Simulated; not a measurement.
# S2Au3Cd, PBE: a self-consistent calculation at fixed positions

Program: an electronic-structure code (development build), plane waves with its own PAW datasets. The cell is a known structure type with other elements put in, then strained and with its atoms displaced. It was generated, and needn't be a real material.

## Input

Lengths are in Å, energies in eV and positions fractional. Keys for the starting density, mixing and convergence are left out.

```yaml
crystal:
  lattice:
    - [5.867281, 0.099238, 0.048609]
    - [-2.847698, 4.952236, 0.028692]
    - [0.039879, 0.050205, 4.766583]
  atoms:
    - { symbol: S, position: [0.642027, 0.323798, 0.310347] }
    - { symbol: S, position: [0.345162, 0.644042, 0.710068] }
    - { symbol: Au, position: [0.466934, 0.970025, 0.022084] }
    - { symbol: Au, position: [0.003231, 0.466778, 0.00793] }
    - { symbol: Au, position: [0.499305, 0.474586, 0.03655] }
    - { symbol: Cd, position: [0.964196, 0.986817, 0.497669] }
kpoints:
  mp_grid: { grid: [4, 4, 4], shift: [0.5, 0.0, 0.0] }
magnetization:
  spin_polarized: false
scf:
  occupations: { method: fermi_dirac }
  lower_state_search: "off"
hamiltonian:
  pseudopotentials: { kind: paw }
  xc: pbe
basis:
  ecutwfc: 420
```

## Result

- Free energy: -49504.2390 eV per cell, -8250.7065 eV per atom (its zero depends on the PAW datasets)
- Energy extrapolated to zero smearing: -49504.1780 eV per cell
- Valence electrons: 89
- k-points at the start of the run: 32
- Spin: not polarised

Electrons near each atom are the smooth valence density's integral over a sphere (radii in Å: S 1.32, Au 1.40, Cd 1.40). The spheres may overlap, only waves up to 11 Å⁻¹ are summed, and the values aren't ionic charges.

| Atom | Electrons |
|---|---|
| S 1 | 6.19 |
| S 2 | 5.78 |
| Au 3 | 18.09 |
| Au 4 | 18.03 |
| Au 5 | 18.45 |
| Cd 6 | 18.49 |

Long-wave Fourier components of the smooth valence density, as its integral over the cell times exp(-iG·r), in electrons:

| h k l | d, Å | Re | Im |
|---|---|---|---|
| 1 0 0 | 5.135 | -4.22 | -0.07 |
| 0 1 0 | 4.999 | -3.29 | -1.90 |
| 1 -1 0 | 4.985 | -1.94 | 3.43 |
| 0 0 1 | 4.765 | 26.3 | -6.49 |
| 1 0 1 | 3.537 | -21.1 | -2.55 |
| 0 1 1 | 3.485 | -31.5 | -2.08 |
| 1 0 -1 | 3.450 | -29.8 | -10.5 |
| 1 -1 1 | 3.450 | -32.6 | -1.46 |
| 1 -1 -1 | 3.439 | -20.8 | -0.59 |
| 0 1 -1 | 3.414 | -20.7 | -4.07 |
| 1 1 0 | 2.940 | 7.00 | 0.01 |
| 2 -1 0 | 2.932 | 5.88 | 11.8 |
| 1 -2 0 | 2.856 | 6.03 | 0.65 |
| 2 0 0 | 2.567 | 38.9 | 8.79 |

This state isn't known to be the ground state.
